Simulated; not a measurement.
# In2MgC2O6, a composed functional: a self-consistent calculation at fixed positions

Program: an electronic-structure code (development build), plane waves with its own PAW datasets. The cell is a known structure type with other elements put in, at an estimated volume. It was generated, and needn't be a real material.

## Input

Lengths are in Å, energies in eV and positions fractional. Keys for the starting density, mixing and convergence are left out.

```yaml
crystal:
  lattice:
    - [2.506653, 4.341649, 0.0]
    - [-2.506653, 4.341649, 0.0]
    - [0.0, -2.894429, 5.548491]
  atoms:
    - { symbol: In, position: [0.20144, 0.20144, 0.60432] }
    - { symbol: In, position: [0.79856, 0.79856, 0.39568] }
    - { symbol: Mg, position: [0.0, 0.0, 0.0] }
    - { symbol: C, position: [0.59049, 0.59049, 0.77147] }
    - { symbol: C, position: [0.40951, 0.40951, 0.22853] }
    - { symbol: O, position: [0.79945, 0.29894, 0.76823] }
    - { symbol: O, position: [0.66984, 0.79945, 0.76823] }
    - { symbol: O, position: [0.29894, 0.66984, 0.76823] }
    - { symbol: O, position: [0.20055, 0.70106, 0.23177] }
    - { symbol: O, position: [0.33016, 0.20055, 0.23177] }
    - { symbol: O, position: [0.70106, 0.33016, 0.23177] }
kpoints:
  mp_grid: { grid: [4, 4, 3], shift: [0.5, 0.5, 0.0] }
magnetization:
  spin_polarized: false
scf:
  occupations: { method: fermi_dirac }
  lower_state_search: "off"
hamiltonian:
  pseudopotentials: { kind: paw }
  xc: { exchange: r2scan, correlation: pbe }
basis:
  ecutwfc: 500
```

## Result

- Free energy: -17063.6482 eV per cell, -1551.2407 eV per atom (its zero depends on the PAW datasets)
- Energy extrapolated to zero smearing: -17063.6478 eV per cell
- Valence electrons: 80
- k-points at the start of the run: 24
- Spin: not polarised

Electrons near each atom are the smooth valence density's integral over a sphere (radii in Å: In 1.40, Mg 1.40, C 1.06, O 0.95). The spheres may overlap, only waves up to 11 Å⁻¹ are summed, and the values aren't ionic charges.

| Atom | Electrons |
|---|---|
| In 1 | 11.51 |
| In 2 | 11.51 |
| Mg 3 | 9.38 |
| C 4 | 5.77 |
| C 5 | 5.77 |
| O 6 | 6.01 |
| O 7 | 6.01 |
| O 8 | 6.01 |
| O 9 | 6.01 |
| O 10 | 6.01 |
| O 11 | 6.01 |

Long-wave Fourier components of the smooth valence density, as its integral over the cell times exp(-iG·r), in electrons:

| h k l | d, Å | Re | Im |
|---|---|---|---|
| 0 0 1 | 5.548 | -3.84 | 0.00 |
| 1 1 -1 | 4.201 | 4.30 | 0.00 |
| 0 1 0 | 4.201 | 4.30 | 0.00 |
| 1 0 0 | 4.201 | 4.30 | 0.00 |
| 0 1 -1 | 3.849 | 3.15 | 0.00 |
| 1 0 -1 | 3.849 | 3.15 | 0.00 |
| 1 1 0 | 3.849 | 3.15 | 0.00 |
| 0 1 1 | 3.004 | 1.30 | 0.00 |
| 1 0 1 | 3.004 | 1.30 | 0.00 |
| 1 1 -2 | 3.004 | 1.31 | 0.00 |
| 0 0 2 | 2.774 | -17.8 | 0.00 |
| 0 1 -2 | 2.642 | 29.0 | 0.00 |
| 1 0 -2 | 2.642 | 29.0 | 0.00 |
| 1 1 1 | 2.642 | 29.0 | 0.00 |

This state isn't known to be the ground state.
